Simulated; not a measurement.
# Ba2Ti2O6, r2SCAN +U: a self-consistent calculation at fixed positions

Program: an electronic-structure code (development build), plane waves with its own PAW datasets. The cell matches entry 2100858 of the Crystallography Open Database, at 1.036 times its volume per atom.

## Input

Lengths are in Å, energies in eV and positions fractional. Keys for the starting density, mixing and convergence are left out.

```yaml
crystal:
  lattice:
    - [4.04746696, 0.0, 0.0]
    - [0.0, 8.09493392, 0.0]
    - [0.0, 0.0, 4.06588385]
  atoms:
    - { symbol: Ba, position: [0.0, 0.0, 0.0] }
    - { symbol: Ba, position: [0.0, 0.5, 0.0] }
    - { symbol: Ti, position: [0.5, 0.25, 0.482] }
    - { symbol: Ti, position: [0.5, 0.75, 0.482] }
    - { symbol: O, position: [0.5, 0.25, 0.016] }
    - { symbol: O, position: [0.5, 0.75, 0.016] }
    - { symbol: O, position: [0.5, 0.0, 0.515] }
    - { symbol: O, position: [0.5, 0.5, 0.515] }
    - { symbol: O, position: [0.0, 0.25, 0.515] }
    - { symbol: O, position: [0.0, 0.75, 0.515] }
kpoints:
  mp_grid: { grid: [5, 3, 5], shift: [0.5, 0.5, 0.0] }
magnetization:
  spin_polarized: false
scf:
  occupations: { method: cold, width: 0.0392 }
hamiltonian:
  pseudopotentials: { kind: paw }
  xc: r2scan
  hubbard: { projectors: atomic, sites: [{ species: Ti, l: d, u_eff: 6.8 }] }
basis:
  ecutwfc: 500
```

## Result

- Free energy: -20352.6441 eV per cell, -2035.2644 eV per atom (its zero depends on the PAW datasets)
- Energy extrapolated to zero smearing: -20352.6441 eV per cell
- Valence electrons: 80
- k-points at the start of the run: 18
- Spin: not polarised

Electrons near each atom are the smooth valence density's integral over a sphere (radii in Å: Ba 1.40, Ti 1.40, O 0.95). The spheres may overlap, only waves up to 11 Å⁻¹ are summed, and the values aren't ionic charges.

| Atom | Electrons |
|---|---|
| Ba 1 | 7.42 |
| Ba 2 | 7.42 |
| Ti 3 | 11.40 |
| Ti 4 | 11.40 |
| O 5 | 5.75 |
| O 6 | 5.75 |
| O 7 | 5.74 |
| O 8 | 5.74 |
| O 9 | 5.74 |
| O 10 | 5.74 |

Eigenvalues of the Hubbard occupation matrices (for one spin):

- Ti 3 3d: 0.22 0.24 0.24 0.48 0.49
- Ti 4 3d: 0.22 0.24 0.24 0.48 0.49

Long-wave Fourier components of the smooth valence density, as its integral over the cell times exp(-iG·r), in electrons:

| h k l | d, Å | Re | Im |
|---|---|---|---|
| 0 0 1 | 4.066 | -16.8 | -1.05 |
| 0 2 0 | 4.048 | -16.9 | 0.00 |
| 1 0 0 | 4.048 | -16.9 | 0.00 |
| 0 2 1 | 2.869 | 10.9 | 2.48 |
| 0 2 -1 | 2.869 | 10.9 | -2.48 |
| 1 0 1 | 2.869 | 10.9 | 2.48 |
| 1 0 -1 | 2.869 | 10.9 | -2.48 |
| 1 2 0 | 2.862 | 10.9 | 0.00 |
| 1 -2 0 | 2.862 | 10.9 | 0.00 |
| 1 2 1 | 2.340 | 14.6 | -3.48 |
| 1 2 -1 | 2.340 | 14.6 | 3.48 |
| 1 -2 1 | 2.340 | 14.6 | -3.48 |
| 1 -2 -1 | 2.340 | 14.6 | 3.48 |
| 0 0 2 | 2.033 | 29.9 | -1.48 |

This state isn't known to be the ground state.
